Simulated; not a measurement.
# TmPb3, PBE: a self-consistent calculation at fixed positions

Program: an electronic-structure code (development build), plane waves with its own PAW datasets. The cell is a known structure type with other elements put in, then strained and with its atoms displaced. It was generated, and needn't be a real material.

## Input

Lengths are in Å, energies in eV and positions fractional. Keys for the starting density, mixing and convergence are left out.

```yaml
crystal:
  lattice:
    - [4.814768, -0.019387, 0.020769]
    - [-0.019387, 4.809969, 3.1e-05]
    - [0.020769, 3.1e-05, 4.820299]
  atoms:
    - { symbol: Tm, position: [0.02559, 0.997946, 0.979193] }
    - { symbol: Pb, position: [0.054842, 0.509241, 0.510959] }
    - { symbol: Pb, position: [0.527602, 0.008254, 0.487356] }
    - { symbol: Pb, position: [0.49743, 0.483859, 0.983184] }
kpoints:
  mp_grid: { grid: [4, 4, 4], shift: [0.5, 0.5, 0.5] }
magnetization:
  spin_polarized: false
scf:
  occupations: { method: fermi_dirac }
  lower_state_search: "off"
hamiltonian:
  pseudopotentials: { kind: paw }
  xc: pbe
basis:
  ecutwfc: 420
```

## Result

- Free energy: -48631.9051 eV per cell, -12157.9763 eV per atom (its zero depends on the PAW datasets)
- Energy extrapolated to zero smearing: -48631.7375 eV per cell
- Valence electrons: 65
- k-points at the start of the run: 32
- Spin: not polarised

Electrons near each atom are the smooth valence density's integral over a sphere (radii in Å: Tm 1.40, Pb 1.40). The spheres may overlap, only waves up to 11 Å⁻¹ are summed, and the values aren't ionic charges.

| Atom | Electrons |
|---|---|
| Tm 1 | 20.87 |
| Pb 2 | 12.08 |
| Pb 3 | 12.05 |
| Pb 4 | 12.07 |

Long-wave Fourier components of the smooth valence density, as its integral over the cell times exp(-iG·r), in electrons:

| h k l | d, Å | Re | Im |
|---|---|---|---|
| 0 0 1 | 4.820 | 8.47 | 3.54 |
| 1 0 0 | 4.814 | 7.92 | -5.02 |
| 0 1 0 | 4.810 | 8.69 | -0.76 |
| 1 0 1 | 3.421 | 9.10 | 1.08 |
| 1 -1 0 | 3.417 | 8.50 | -0.23 |
| 0 1 1 | 3.405 | 8.32 | -0.61 |
| 0 1 -1 | 3.405 | 8.33 | -0.77 |
| 1 0 -1 | 3.392 | 7.73 | -3.91 |
| 1 1 0 | 3.389 | 9.01 | 3.66 |
| 1 -1 1 | 2.795 | 35.4 | -3.20 |
| 1 1 1 | 2.780 | 34.7 | -2.85 |
| 1 -1 -1 | 2.779 | 34.5 | -8.68 |
| 1 1 -1 | 2.764 | 34.2 | -8.34 |
| 0 0 2 | 2.410 | 30.1 | 4.88 |

This state isn't known to be the ground state.
